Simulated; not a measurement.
# Zn2Ge4La4, PBE: a self-consistent calculation at fixed positions

Program: an electronic-structure code (development build), plane waves with its own PAW datasets. The cell is a known structure type with other elements put in, then strained and with its atoms displaced. It was generated, and needn't be a real material.

## Input

Lengths are in Å, energies in eV and positions fractional. Keys for the starting density, mixing and convergence are left out.

```yaml
crystal:
  lattice:
    - [7.572424, -0.05186, 0.056642]
    - [-0.05186, 7.107422, 0.080062]
    - [0.032689, 0.046206, 4.215703]
  atoms:
    - { symbol: Zn, position: [0.980911, 0.997822, 0.042238] }
    - { symbol: Zn, position: [0.49179, 0.478836, 0.0141] }
    - { symbol: Ge, position: [0.386842, 0.878694, 0.028608] }
    - { symbol: Ge, position: [0.112367, 0.380491, 0.002887] }
    - { symbol: Ge, position: [0.622038, 0.123874, 0.999695] }
    - { symbol: Ge, position: [0.869164, 0.615598, 0.994882] }
    - { symbol: La, position: [0.178192, 0.658876, 0.494104] }
    - { symbol: La, position: [0.308906, 0.165529, 0.487305] }
    - { symbol: La, position: [0.82678, 0.317758, 0.476034] }
    - { symbol: La, position: [0.663697, 0.821113, 0.515287] }
kpoints:
  mp_grid: { grid: [3, 3, 4], shift: [0.0, 0.5, 0.5] }
magnetization:
  spin_polarized: false
scf:
  occupations: { method: cold, width: 0.0448 }
  lower_state_search: "off"
hamiltonian:
  pseudopotentials: { kind: paw }
  xc: pbe
basis:
  ecutwfc: 420
```

## Result

- Free energy: -48823.8819 eV per cell, -4882.3882 eV per atom (its zero depends on the PAW datasets)
- Energy extrapolated to zero smearing: -48823.8812 eV per cell
- Valence electrons: 124
- k-points at the start of the run: 18
- Spin: not polarised

Electrons near each atom are the smooth valence density's integral over a sphere (radii in Å: Zn 1.40, Ge 1.40, La 1.40). The spheres may overlap, only waves up to 11 Å⁻¹ are summed, and the values aren't ionic charges.

| Atom | Electrons |
|---|---|
| Zn 1 | 11.08 |
| Zn 2 | 11.09 |
| Ge 3 | 13.21 |
| Ge 4 | 13.24 |
| Ge 5 | 13.18 |
| Ge 6 | 13.15 |
| La 7 | 8.32 |
| La 8 | 8.32 |
| La 9 | 8.36 |
| La 10 | 8.33 |

Long-wave Fourier components of the smooth valence density, as its integral over the cell times exp(-iG·r), in electrons:

| h k l | d, Å | Re | Im |
|---|---|---|---|
| 1 0 0 | 7.571 | -0.33 | 1.59 |
| 0 1 0 | 7.106 | -0.61 | -1.99 |
| 1 -1 0 | 5.219 | -11.4 | 2.41 |
| 1 1 0 | 5.144 | -11.5 | 0.22 |
| 0 0 1 | 4.215 | 39.3 | -6.48 |
| 2 0 0 | 3.786 | 8.10 | 2.26 |
| 1 0 1 | 3.707 | -2.46 | 1.92 |
| 0 1 1 | 3.661 | -1.23 | -4.11 |
| 1 0 -1 | 3.659 | 1.02 | 3.22 |
| 0 1 -1 | 3.590 | -0.21 | 1.28 |
| 0 2 0 | 3.553 | 9.38 | 1.46 |
| 2 -1 0 | 3.361 | 15.5 | 2.10 |
| 2 1 0 | 3.321 | -14.3 | 0.36 |
| 1 1 1 | 3.304 | -2.31 | -1.33 |

This state isn't known to be the ground state.
